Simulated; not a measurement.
# Ni3Sn, PBE: a self-consistent calculation at fixed positions

Program: an electronic-structure code (development build), plane waves with its own PAW datasets. The cell is a known structure type with other elements put in, at an estimated volume, with no exact symmetry. It was generated, and needn't be a real material.

## Input

Lengths are in Å, energies in eV and positions fractional. Keys for the starting density, mixing and convergence are left out.

```yaml
crystal:
  lattice:
    - [-0.002861, 2.898909, 2.90473]
    - [2.892159, -0.01041, 2.91228]
    - [2.882778, 2.897078, -0.00103]
  atoms:
    - { symbol: Ni, position: [0.504989, 0.487838, 0.526128], spin: 1.55, spin_axis: [-0.5232, 0.33492, 0.78364] }
    - { symbol: Sn, position: [0.978305, 0.001402, 0.009643] }
    - { symbol: Ni, position: [0.266547, 0.229652, 0.254134], spin: 1.55, spin_axis: [0.80696, -0.48885, -0.33142] }
    - { symbol: Ni, position: [0.732231, 0.750733, 0.748184], spin: 1.55, spin_axis: [0.97121, 0.20081, -0.12816] }
kpoints:
  mp_grid: { grid: [5, 5, 5], shift: [0.0, 0.5, 0.0] }
magnetization:
  noncollinear: true
  spin_orbit: false
scf:
  occupations: { method: fermi_dirac, width: 0.118 }
hamiltonian:
  pseudopotentials: { kind: paw }
  xc: pbe
basis:
  ecutwfc: 420
```

## Result

The moments were held by a constraint that the input above leaves out: spin_locking {"lock_directions": true}.

- Free energy: -23543.6632 eV per cell, -5885.9158 eV per atom (its zero depends on the PAW datasets)
- Energy extrapolated to zero smearing: -23543.5982 eV per cell
- Valence electrons: 68
- k-points at the start of the run: 125
- Spin: spinor wavefunctions, with every site's spin moment under 0.01 μB

Electrons near each atom are the smooth valence density's integral over a sphere (radii in Å: Ni 1.38, Sn 1.40). The spheres may overlap, only waves up to 11 Å⁻¹ are summed, and the values aren't ionic charges.

| Atom | Electrons |
|---|---|
| Ni 1 | 17.81 |
| Sn 2 | 12.66 |
| Ni 3 | 17.95 |
| Ni 4 | 17.95 |

Long-wave Fourier components of the smooth valence density, as its integral over the cell times exp(-iG·r), in electrons:

| h k l | d, Å | Re | Im |
|---|---|---|---|
| 0 1 0 | 3.360 | -3.47 | -1.06 |
| 1 0 0 | 3.348 | -8.59 | 1.65 |
| 0 0 1 | 3.345 | -5.78 | 1.81 |
| 1 1 1 | 3.344 | -3.61 | 2.40 |
| 1 1 0 | 2.909 | -5.52 | -0.14 |
| 1 0 1 | 2.903 | -5.58 | -1.93 |
| 0 1 1 | 2.889 | -5.52 | -3.20 |
| 0 1 -1 | 2.058 | 37.1 | 4.31 |
| 1 2 1 | 2.052 | 37.3 | 2.42 |
| 1 -1 0 | 2.052 | 37.0 | -1.60 |
| 2 1 1 | 2.052 | 36.9 | 0.78 |
| 1 0 -1 | 2.047 | 37.1 | 2.69 |
| 1 1 2 | 2.043 | 36.8 | -1.86 |
| 1 2 0 | 1.756 | -5.42 | -0.67 |
